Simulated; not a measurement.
# Sn2Zr6, a composed functional: a self-consistent calculation at fixed positions

Program: an electronic-structure code (development build), plane waves with its own PAW datasets. The cell is strained, with displaced atoms. It was generated, and needn't be a real material.

## Input

Lengths are in Å, energies in eV and positions fractional. Keys for the starting density, mixing and convergence are left out.

```yaml
crystal:
  lattice:
    - [5.617931, 0.001468, 0.002753]
    - [0.001468, 5.614428, -0.000605]
    - [0.002753, -0.000605, 5.620389]
  atoms:
    - { symbol: Sn, position: [0.976629, 0.963722, 0.026305] }
    - { symbol: Sn, position: [0.51043, 0.477342, 0.529286] }
    - { symbol: Zr, position: [0.269315, 0.022774, 0.503394] }
    - { symbol: Zr, position: [0.48801, 0.765273, 0.004613] }
    - { symbol: Zr, position: [0.74396, 0.02107, 0.433295] }
    - { symbol: Zr, position: [0.51211, 0.261801, 0.992744] }
    - { symbol: Zr, position: [0.008491, 0.487431, 0.739324] }
    - { symbol: Zr, position: [0.983326, 0.529375, 0.236925] }
kpoints:
  mp_grid: { grid: [2, 2, 2], shift: [0, 0, 0] }
magnetization:
  spin_polarized: false
scf:
  occupations: { method: fermi_dirac }
hamiltonian:
  pseudopotentials: { kind: paw }
  xc:
    exchange: pbe
    correlation: pbe
    exx: { coeff: 0.283, omega: 0.181 }
basis:
  ecutwfc: 420
```

## Result

The hybrid ran on the mesh above. Its free energy and density were then corrected to a 3×3×3 mesh, by adding the change that a PBE run showed between the two meshes.

- Free energy: -37177.2658 eV per cell, -4647.1582 eV per atom (its zero depends on the PAW datasets)
- Valence electrons: 100
- k-points at the start of the run: 8
- Spin: not polarised

Electrons near each atom are the smooth valence density's integral over a sphere (radii in Å: Sn 1.40, Zr 1.40). The spheres may overlap, only waves up to 11 Å⁻¹ are summed, and the values aren't ionic charges.

| Atom | Electrons |
|---|---|
| Sn 1 | 12.56 |
| Sn 2 | 12.50 |
| Zr 3 | 10.06 |
| Zr 4 | 10.09 |
| Zr 5 | 10.21 |
| Zr 6 | 10.11 |
| Zr 7 | 10.04 |
| Zr 8 | 10.13 |

Long-wave Fourier components of the smooth valence density, as its integral over the cell times exp(-iG·r), in electrons:

| h k l | d, Å | Re | Im |
|---|---|---|---|
| 0 0 1 | 5.620 | 1.02 | -3.37 |
| 1 0 0 | 5.618 | -1.64 | 3.09 |
| 0 1 0 | 5.614 | 0.05 | -0.67 |
| 1 0 1 | 3.975 | 10.2 | -2.01 |
| 0 1 -1 | 3.973 | 1.80 | 12.5 |
| 1 1 0 | 3.972 | 3.46 | 5.13 |
| 0 1 1 | 3.972 | 7.58 | -0.73 |
| 1 0 -1 | 3.971 | 0.70 | 5.06 |
| 1 -1 0 | 3.970 | 2.12 | -4.36 |
| 1 1 1 | 3.245 | 4.66 | 2.87 |
| 1 -1 1 | 3.244 | 0.58 | 1.84 |
| 1 1 -1 | 3.243 | -2.05 | 2.85 |
| 1 -1 -1 | 3.241 | -0.94 | 0.98 |
| 0 0 2 | 2.810 | 23.8 | -2.82 |

This state isn't known to be the ground state.
